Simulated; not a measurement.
# V2Cl2O2, r2SCAN: a self-consistent calculation at fixed positions

Program: an electronic-structure code (development build), plane waves with its own PAW datasets. The cell is strained, with displaced atoms. It was generated, and needn't be a real material.

## Input

Lengths are in Å, energies in eV and positions fractional. Keys for the starting density, mixing and convergence are left out.

```yaml
crystal:
  lattice:
    - [3.825939, -0.021475, 0.142872]
    - [-0.018748, 3.078949, 0.035413]
    - [0.298974, 0.084884, 7.877576]
  atoms:
    - { symbol: V, position: [0.982546, 0.501598, 0.103656] }
    - { symbol: V, position: [0.509057, 0.978201, 0.877673] }
    - { symbol: Cl, position: [0.021641, 0.019406, 0.329471] }
    - { symbol: Cl, position: [0.512387, 0.490291, 0.677775] }
    - { symbol: O, position: [0.981872, 0.986787, 0.963527] }
    - { symbol: O, position: [0.516184, 0.491408, 0.038689] }
kpoints:
  mp_grid: { grid: [5, 6, 3], shift: [0.0, 0.0, 0.0] }
magnetization:
  spin_polarized: true
scf:
  occupations: { method: fermi_dirac }
hamiltonian:
  pseudopotentials: { kind: paw }
  xc: r2scan
total_charge: 2
basis:
  ecutwfc: 500
```

## Result

- Free energy: -9159.9031 eV per cell, -1526.6505 eV per atom (its zero depends on the PAW datasets)
- Energy extrapolated to zero smearing: -9159.8608 eV per cell
- Valence electrons: 50
- k-points at the start of the run: 46
- Spin: collinear
- Total spin moment of the cell: about 2.0 μB

Electrons near each atom are the smooth valence density's integral over a sphere (radii in Å: V 1.40, Cl 1.28, O 0.95). The spheres may overlap, only waves up to 11 Å⁻¹ are summed, and the values aren't ionic charges. The spin moments are the program's own, from other spheres that don't overlap.

| Atom | Electrons | Spin moment, μB |
|---|---|---|
| V 1 | 12.75 | 0.81 |
| V 2 | 12.60 | 1.02 |
| Cl 3 | 5.98 | -0.13 |
| Cl 4 | 6.13 | -0.10 |
| O 5 | 5.79 | -0.05 |
| O 6 | 5.75 | -0.05 |

Long-wave Fourier components of the smooth valence density, as its integral over the cell times exp(-iG·r), in electrons:

| h k l | d, Å | Re | Im |
|---|---|---|---|
| 0 0 1 | 7.859 | 23.2 | 1.07 |
| 0 0 2 | 3.930 | 6.42 | 0.51 |
| 1 0 0 | 3.817 | -0.15 | 2.36 |
| 1 0 1 | 3.540 | -0.08 | -14.4 |
| 1 0 -1 | 3.336 | 0.97 | 18.2 |
| 0 1 0 | 3.078 | -0.11 | 0.68 |
| 0 1 1 | 2.889 | -1.78 | 7.68 |
| 1 0 2 | 2.848 | 3.01 | -5.42 |
| 0 1 -1 | 2.844 | 0.24 | -5.23 |
| 1 0 -2 | 2.640 | 1.21 | 7.66 |
| 0 0 3 | 2.620 | 3.80 | -1.86 |
| 0 1 2 | 2.451 | -2.33 | 21.1 |
| 1 -1 0 | 2.412 | -1.41 | -0.29 |
| 0 1 -2 | 2.397 | -0.37 | -19.8 |

This state isn't known to be the ground state.
